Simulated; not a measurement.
# Tl3Sm3Mg3, PBE: a self-consistent calculation at fixed positions

Program: an electronic-structure code (development build), plane waves with its own PAW datasets. The cell matches entry 7222794 of the Crystallography Open Database, at 0.969 times its volume per atom.

## Input

Lengths are in Å, energies in eV and positions fractional. Keys for the starting density, mixing and convergence are left out.

```yaml
crystal:
  lattice:
    - [7.52337311, 0.0, 0.0]
    - [-3.76168655, 6.5154311, 0.0]
    - [0.0, 0.0, 4.61050274]
  atoms:
    - { symbol: Tl, position: [0.3333, 0.6667, 0.5] }
    - { symbol: Tl, position: [0.6667, 0.3333, 0.5] }
    - { symbol: Tl, position: [0.0, 0.0, 0.0] }
    - { symbol: Sm, position: [0.57295, 0.0, 0.0], spin: 5.0 }
    - { symbol: Sm, position: [0.42705, 0.42705, 0.0], spin: 5.0 }
    - { symbol: Sm, position: [0.0, 0.57295, 0.0], spin: -5.0 }
    - { symbol: Mg, position: [0.2437, 0.0, 0.5] }
    - { symbol: Mg, position: [0.7563, 0.7563, 0.5] }
    - { symbol: Mg, position: [0.0, 0.2437, 0.5] }
kpoints:
  mp_grid: { grid: [3, 3, 4], shift: [0.0, 0.0, 0.0] }
magnetization:
  spin_polarized: true
scf:
  occupations: { method: gaussian, width: 0.0581 }
hamiltonian:
  pseudopotentials: { kind: paw }
  xc: pbe
basis:
  ecutwfc: 420
```

## Result

- Free energy: -64839.5814 eV per cell, -7204.3979 eV per atom (its zero depends on the PAW datasets)
- Energy extrapolated to zero smearing: -64839.5566 eV per cell
- Valence electrons: 117
- k-points at the start of the run: 19 (the crystal's symmetry wasn't imposed)
- Spin: collinear
- Total spin moment of the cell: about 5.8 μB

Electrons near each atom are the smooth valence density's integral over a sphere (radii in Å: Tl 1.40, Sm 1.40, Mg 1.40). The spheres may overlap, only waves up to 11 Å⁻¹ are summed, and the values aren't ionic charges. The spin moments are the program's own, from other spheres that don't overlap.

| Atom | Electrons | Spin moment, μB |
|---|---|---|
| Tl 1 | 11.54 | 0.00 |
| Tl 2 | 11.54 | 0.00 |
| Tl 3 | 11.52 | -0.01 |
| Sm 4 | 13.76 | 5.63 |
| Sm 5 | 13.76 | 5.63 |
| Sm 6 | 13.76 | -5.66 |
| Mg 7 | 9.00 | -0.01 |
| Mg 8 | 9.00 | -0.01 |
| Mg 9 | 9.00 | 0.00 |

Long-wave Fourier components of the smooth valence density, as its integral over the cell times exp(-iG·r), in electrons:

| h k l | d, Å | Re | Im |
|---|---|---|---|
| 1 0 0 | 6.515 | -1.11 | 0.00 |
| 1 -1 0 | 6.515 | -1.12 | 0.00 |
| 0 1 0 | 6.515 | -1.11 | 0.00 |
| 0 0 1 | 4.611 | 0.91 | 0.00 |
| 1 0 1 | 3.764 | 0.38 | 0.00 |
| 1 0 -1 | 3.764 | 0.38 | 0.00 |
| 1 -1 1 | 3.764 | 0.38 | 0.00 |
| 1 -1 -1 | 3.764 | 0.38 | 0.00 |
| 0 1 1 | 3.764 | 0.37 | 0.00 |
| 0 1 -1 | 3.764 | 0.37 | 0.00 |
| 2 -1 0 | 3.762 | 6.15 | -2.68 |
| 1 1 0 | 3.762 | 6.15 | 2.68 |
| 1 -2 0 | 3.762 | 6.16 | 2.67 |
| 2 0 0 | 3.258 | 13.5 | 0.00 |

This state isn't known to be the ground state. An open f shell has many self-consistent states, and a run often ends in a higher one.
